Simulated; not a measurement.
# Bi2Sr4, PBEsol: a self-consistent calculation at fixed positions

Program: an electronic-structure code (development build), plane waves with its own PAW datasets. The cell is a crystal's, with a point defect. It was generated, and needn't be a real material.

## Input

Lengths are in Å, energies in eV and positions fractional. Keys for the starting density, mixing and convergence are left out.

```yaml
crystal:
  lattice:
    - [0.027709, 5.11153, 0.03285]
    - [5.1008, 0.027709, 0.010349]
    - [2.545995, 2.511657, -8.992002]
  atoms:
    - { symbol: Bi, position: [0.531181, 0.024233, 0.985236] }
    - { symbol: Sr, position: [0.010428, 0.503917, 0.990397] }
    - { symbol: Sr, position: [0.353372, 0.332935, 0.342985] }
    - { symbol: Sr, position: [0.677699, 0.680521, 0.655647] }
    - { symbol: Sr, position: [0.149932, 0.130651, 0.725266] }
    - { symbol: Bi, position: [0.882487, 0.886346, 0.283847] }
kpoints:
  mp_grid: { grid: [4, 4, 2], shift: [0.5, 0.0, 0.0] }
magnetization:
  spin_polarized: false
scf:
  occupations: { method: gaussian, width: 0.0813 }
  lower_state_search: "off"
hamiltonian:
  pseudopotentials: { kind: paw }
  xc: pbesol
basis:
  ecutwfc: 420
```

## Result

- Free energy: -38455.0011 eV per cell, -6409.1668 eV per atom (its zero depends on the PAW datasets)
- Energy extrapolated to zero smearing: -38454.9954 eV per cell
- Valence electrons: 70
- k-points at the start of the run: 16
- Spin: not polarised

Electrons near each atom are the smooth valence density's integral over a sphere (radii in Å: Bi 1.40, Sr 1.40). The spheres may overlap, only waves up to 11 Å⁻¹ are summed, and the values aren't ionic charges.

| Atom | Electrons |
|---|---|
| Bi 1 | 12.89 |
| Sr 2 | 8.04 |
| Sr 3 | 7.97 |
| Sr 4 | 8.03 |
| Sr 5 | 8.10 |
| Bi 6 | 12.87 |

Long-wave Fourier components of the smooth valence density, as its integral over the cell times exp(-iG·r), in electrons:

| h k l | d, Å | Re | Im |
|---|---|---|---|
| 0 0 1 | 9.013 | 8.50 | -2.96 |
| 1 0 0 | 4.934 | 1.11 | 4.68 |
| 0 1 0 | 4.913 | 11.6 | 1.30 |
| 0 1 1 | 4.903 | 7.70 | -5.54 |
| 1 0 1 | 4.901 | 0.52 | -3.41 |
| 0 0 2 | 4.506 | -4.08 | 5.50 |
| 1 0 -1 | 3.918 | -5.54 | 4.07 |
| 0 1 -1 | 3.896 | 2.74 | 0.15 |
| 0 1 2 | 3.881 | 1.23 | -0.48 |
| 1 0 2 | 3.869 | -6.88 | -0.18 |
| 1 1 1 | 3.630 | 10.6 | -2.23 |
| 1 -1 0 | 3.591 | 10.7 | -0.38 |
| 1 1 0 | 3.381 | -18.7 | 8.04 |
| 1 1 2 | 3.353 | -25.1 | -0.42 |

This state isn't known to be the ground state.
